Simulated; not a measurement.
# B4Gd2, PBEsol +U: a self-consistent calculation at fixed positions

Program: an electronic-structure code (development build), plane waves with its own PAW datasets. The cell is strained, with displaced atoms. It was generated, and needn't be a real material.

## Input

Lengths are in Å, energies in eV and positions fractional. Keys for the starting density, mixing and convergence are left out.

```yaml
crystal:
  lattice:
    - [4.988747, 2.85607, -0.039217]
    - [-1.664355, 2.858563, 1.4e-05]
    - [-0.02329, -0.013427, 4.003376]
  atoms:
    - { symbol: B, position: [0.163162, 0.470015, 0.483709] }
    - { symbol: B, position: [0.613349, 0.003074, 0.527136] }
    - { symbol: B, position: [0.321815, 0.029583, 0.536156] }
    - { symbol: B, position: [0.855872, 0.503837, 0.475251] }
    - { symbol: Gd, position: [0.988584, 0.049692, 0.980624] }
    - { symbol: Gd, position: [0.526028, 0.507867, 0.969373] }
kpoints:
  mp_grid: { grid: [3, 5, 5], shift: [0.5, 0.0, 0.0] }
magnetization:
  spin_polarized: false
scf:
  occupations: { method: fermi_dirac, width: 0.0702 }
hamiltonian:
  pseudopotentials: { kind: paw }
  xc: pbesol
  hubbard:
    projectors: atomic
    sites: [{ species: Gd, l: f, u: 4.72, j: 0.51 }]
basis:
  ecutwfc: 420
```

## Result

- Free energy: -19051.5102 eV per cell, -3175.2517 eV per atom (its zero depends on the PAW datasets)
- Energy extrapolated to zero smearing: -19051.4812 eV per cell
- Valence electrons: 48
- k-points at the start of the run: 38
- Spin: not polarised

Electrons near each atom are the smooth valence density's integral over a sphere (radii in Å: B 1.15, Gd 1.40). The spheres may overlap, only waves up to 11 Å⁻¹ are summed, and the values aren't ionic charges.

| Atom | Electrons |
|---|---|
| B 1 | 2.99 |
| B 2 | 2.89 |
| B 3 | 3.09 |
| B 4 | 2.79 |
| Gd 5 | 16.14 |
| Gd 6 | 16.17 |

Eigenvalues of the Hubbard occupation matrices (for one spin):

- Gd 5 4f: 0.01 0.01 0.01 0.93 0.94 0.97 0.98
- Gd 6 4f: 0.01 0.01 0.01 0.94 0.95 0.96 0.98

Long-wave Fourier components of the smooth valence density, as its integral over the cell times exp(-iG·r), in electrons:

| h k l | d, Å | Re | Im |
|---|---|---|---|
| 1 0 0 | 5.748 | 0.02 | 2.79 |
| 0 0 1 | 4.003 | 17.8 | 4.39 |
| 0 1 0 | 3.308 | -0.55 | -3.58 |
| 1 0 -1 | 3.306 | 0.59 | 4.59 |
| 1 0 1 | 3.264 | 0.08 | 1.76 |
| 1 -1 0 | 2.876 | 17.0 | 2.39 |
| 2 0 0 | 2.874 | 18.3 | -1.97 |
| 1 1 0 | 2.858 | 16.3 | -4.81 |
| 0 1 -1 | 2.550 | -0.62 | -1.92 |
| 0 1 1 | 2.550 | -0.03 | -1.86 |
| 2 0 -1 | 2.350 | 16.3 | -3.76 |
| 1 -1 -1 | 2.343 | 17.3 | -0.13 |
| 1 1 -1 | 2.333 | 17.3 | -5.85 |
| 1 -1 1 | 2.328 | 16.9 | 4.63 |

This state isn't known to be the ground state.
